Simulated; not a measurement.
# Mo2Tl6, PBE0: a self-consistent calculation at fixed positions

Program: an electronic-structure code (development build), plane waves with its own PAW datasets. The cell is a known structure type with other elements put in, at an estimated volume. It was generated, and needn't be a real material.

## Input

Lengths are in Å, energies in eV and positions fractional. Keys for the starting density, mixing and convergence are left out.

```yaml
crystal:
  lattice:
    - [3.381914, 5.857642, 0.0]
    - [-3.381914, 5.857642, 0.0]
    - [0.0, 0.0, 5.392715]
  atoms:
    - { symbol: Mo, position: [0.3333, 0.3334, 0.25] }
    - { symbol: Mo, position: [0.6666, 0.6667, 0.75] }
    - { symbol: Tl, position: [0.833, 0.833, 0.25] }
    - { symbol: Tl, position: [0.167, 0.666, 0.75] }
    - { symbol: Tl, position: [0.334, 0.833, 0.25] }
    - { symbol: Tl, position: [0.167, 0.167, 0.75] }
    - { symbol: Tl, position: [0.833, 0.334, 0.25] }
    - { symbol: Tl, position: [0.666, 0.167, 0.75] }
kpoints:
  mp_grid: { grid: [2, 2, 2], shift: [0, 0, 0] }
magnetization:
  spin_polarized: false
scf:
  occupations: { method: fermi_dirac }
hamiltonian:
  pseudopotentials: { kind: paw }
  xc: pbe0
basis:
  ecutwfc: 420
```

## Result

The hybrid ran on the mesh above. Its free energy and density were then corrected to a 3×3×4 mesh, by adding the change that a PBE run showed between the two meshes.

- Free energy: -78573.7552 eV per cell, -9821.7194 eV per atom (its zero depends on the PAW datasets)
- Valence electrons: 106
- k-points at the start of the run: 6
- Spin: not polarised

Electrons near each atom are the smooth valence density's integral over a sphere (radii in Å: Mo 1.40, Tl 1.40). The spheres may overlap, only waves up to 11 Å⁻¹ are summed, and the values aren't ionic charges.

| Atom | Electrons |
|---|---|
| Mo 1 | 12.13 |
| Mo 2 | 12.13 |
| Tl 3 | 11.23 |
| Tl 4 | 11.23 |
| Tl 5 | 11.23 |
| Tl 6 | 11.23 |
| Tl 7 | 11.23 |
| Tl 8 | 11.23 |

Long-wave Fourier components of the smooth valence density, as its integral over the cell times exp(-iG·r), in electrons:

| h k l | d, Å | Re | Im |
|---|---|---|---|
| 0 1 0 | 5.858 | -1.15 | 0.00 |
| 1 0 0 | 5.858 | -1.15 | 0.00 |
| 1 1 0 | 5.858 | -1.15 | 0.00 |
| 0 1 1 | 3.967 | -1.38 | 0.01 |
| 0 1 -1 | 3.967 | 1.38 | -0.01 |
| 1 0 1 | 3.967 | -1.38 | -0.01 |
| 1 0 -1 | 3.967 | 1.38 | 0.01 |
| 1 1 1 | 3.967 | 1.39 | 0.00 |
| 1 1 -1 | 3.967 | -1.39 | 0.00 |
| 1 -1 0 | 3.382 | 1.58 | 0.01 |
| 1 2 0 | 3.382 | 1.58 | -0.01 |
| 2 1 0 | 3.382 | 1.58 | 0.01 |
| 0 2 0 | 2.929 | -27.7 | 0.00 |
| 2 0 0 | 2.929 | -27.7 | 0.00 |

This state isn't known to be the ground state.
